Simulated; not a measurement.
# F6Be, PBE: a self-consistent calculation at fixed positions

Program: an electronic-structure code (development build), plane waves with its own PAW datasets. The system is an isolated atom, molecule or cluster in a periodic box.

## Input

Lengths are in Å, energies in eV and positions fractional. Keys for the starting density, mixing and convergence are left out.

```yaml
crystal:
  lattice:
    - [11.877033, 0.0, 0.0]
    - [0.0, 11.877033, 0.0]
    - [0.0, 0.0, 11.877033]
  atoms:
    - { symbol: F, position: [0.5, 0.372854916, 0.414477314] }
    - { symbol: F, position: [0.389889213, 0.436427458, 0.585522686] }
    - { symbol: F, position: [0.389889213, 0.563572542, 0.414477314] }
    - { symbol: F, position: [0.610110787, 0.436427458, 0.585522686] }
    - { symbol: F, position: [0.610110787, 0.563572542, 0.414477314] }
    - { symbol: Be, position: [0.5, 0.5, 0.5] }
    - { symbol: F, position: [0.5, 0.627145084, 0.585522686] }
kpoints:
  mp_grid: { grid: [1, 1, 1], shift: [0.0, 0.0, 0.0] }
magnetization:
  spin_polarized: false
scf:
  occupations: { method: gaussian, width: 0.1809 }
  lower_state_search: "off"
hamiltonian:
  pseudopotentials: { kind: paw }
  xc: pbe
basis:
  ecutwfc: 420
```

## Result

- Free energy: -4930.4575 eV per cell, -704.3511 eV per atom (its zero depends on the PAW datasets)
- Energy extrapolated to zero smearing: -4930.2895 eV per cell
- Valence electrons: 44
- k-points at the start of the run: 1
- Spin: not polarised

Electrons near each atom are the smooth valence density's integral over a sphere (radii in Å: F 0.96, Be 1.31). The spheres may overlap, only waves up to 11 Å⁻¹ are summed, and the values aren't ionic charges.

| Atom | Electrons |
|---|---|
| F 1 | 6.40 |
| F 2 | 6.40 |
| F 3 | 6.40 |
| F 4 | 6.40 |
| F 5 | 6.40 |
| Be 6 | 2.90 |
| F 7 | 6.40 |

Long-wave Fourier components of the smooth valence density, as its integral over the cell times exp(-iG·r), in electrons:

| h k l | d, Å | Re | Im |
|---|---|---|---|
| 0 0 1 | 11.877 | -37.2 | 0.00 |
| 0 1 0 | 11.877 | -36.6 | 0.00 |
| 1 0 0 | 11.877 | -36.6 | 0.00 |
| 0 1 1 | 8.398 | 31.4 | 0.00 |
| 0 1 -1 | 8.398 | 30.6 | 0.00 |
| 1 0 1 | 8.398 | 31.0 | 0.00 |
| 1 0 -1 | 8.398 | 31.0 | 0.00 |
| 1 1 0 | 8.398 | 30.1 | 0.00 |
| 1 -1 0 | 8.398 | 30.1 | 0.00 |
| 1 1 1 | 6.857 | -24.7 | 0.00 |
| 1 1 -1 | 6.857 | -26.3 | 0.00 |
| 1 -1 1 | 6.857 | -26.3 | 0.00 |
| 1 -1 -1 | 6.857 | -24.7 | 0.00 |
| 0 0 2 | 5.939 | 19.8 | 0.00 |

This state isn't known to be the ground state.
